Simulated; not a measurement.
# Ta2O5, PBE: a self-consistent calculation at fixed positions

Program: an electronic-structure code (development build), plane waves with its own PAW datasets. The cell is strained, with displaced atoms. It was generated, and needn't be a real material.

## Input

Lengths are in Å, energies in eV and positions fractional. Keys for the starting density, mixing and convergence are left out.

```yaml
crystal:
  lattice:
    - [2.60921567, 2.40301411, 0.02172719]
    - [2.62632395, -2.42203779, 0.05864974]
    - [1.7463019, 0.03703533, -5.67624382]
  atoms:
    - { symbol: Ta, position: [0.21726755, 0.21313957, 0.73016941] }
    - { symbol: Ta, position: [0.79157567, 0.78624965, 0.26773948] }
    - { symbol: O, position: [0.35987636, 0.02297483, 0.06743428] }
    - { symbol: O, position: [0.9764123, 0.65179209, 0.93711723] }
    - { symbol: O, position: [0.76279366, 0.40040944, 0.68258235] }
    - { symbol: O, position: [0.59355239, 0.23717656, 0.31566964] }
    - { symbol: O, position: [0.20247817, 0.79799938, 0.49853999] }
kpoints:
  mp_grid: { grid: [5, 5, 3], shift: [0.5, 0.0, 0.0] }
magnetization:
  spin_polarized: false
scf:
  occupations: { method: fermi_dirac }
  lower_state_search: "off"
hamiltonian:
  pseudopotentials: { kind: paw }
  xc: pbe
basis:
  ecutwfc: 420
```

## Result

- Free energy: -22703.0956 eV per cell, -3243.2994 eV per atom (its zero depends on the PAW datasets)
- Energy extrapolated to zero smearing: -22703.0903 eV per cell
- Valence electrons: 56
- k-points at the start of the run: 38
- Spin: not polarised

Electrons near each atom are the smooth valence density's integral over a sphere (radii in Å: Ta 1.40, O 0.95). The spheres may overlap, only waves up to 11 Å⁻¹ are summed, and the values aren't ionic charges.

| Atom | Electrons |
|---|---|
| Ta 1 | 11.70 |
| Ta 2 | 11.75 |
| O 3 | 5.71 |
| O 4 | 5.71 |
| O 5 | 5.93 |
| O 6 | 5.92 |
| O 7 | 5.76 |

Long-wave Fourier components of the smooth valence density, as its integral over the cell times exp(-iG·r), in electrons:

| h k l | d, Å | Re | Im |
|---|---|---|---|
| 0 0 1 | 5.702 | -2.16 | -0.24 |
| 0 1 0 | 3.501 | 3.29 | 0.23 |
| 1 0 0 | 3.462 | 2.90 | -0.23 |
| 1 0 1 | 3.268 | 11.0 | 5.54 |
| 0 1 1 | 3.262 | 11.3 | -5.25 |
| 0 0 2 | 2.851 | -7.23 | -0.31 |
| 0 1 -1 | 2.765 | -6.90 | 7.64 |
| 1 0 -1 | 2.724 | -6.69 | -6.95 |
| 1 1 1 | 2.582 | -1.08 | 0.35 |
| 1 1 0 | 2.514 | -6.81 | 0.50 |
| 1 0 2 | 2.460 | -1.72 | -7.44 |
| 0 1 2 | 2.441 | -2.19 | 7.89 |
| 1 -1 0 | 2.412 | -1.96 | -14.9 |
| 1 -1 1 | 2.234 | 0.47 | -1.40 |

This state isn't known to be the ground state.
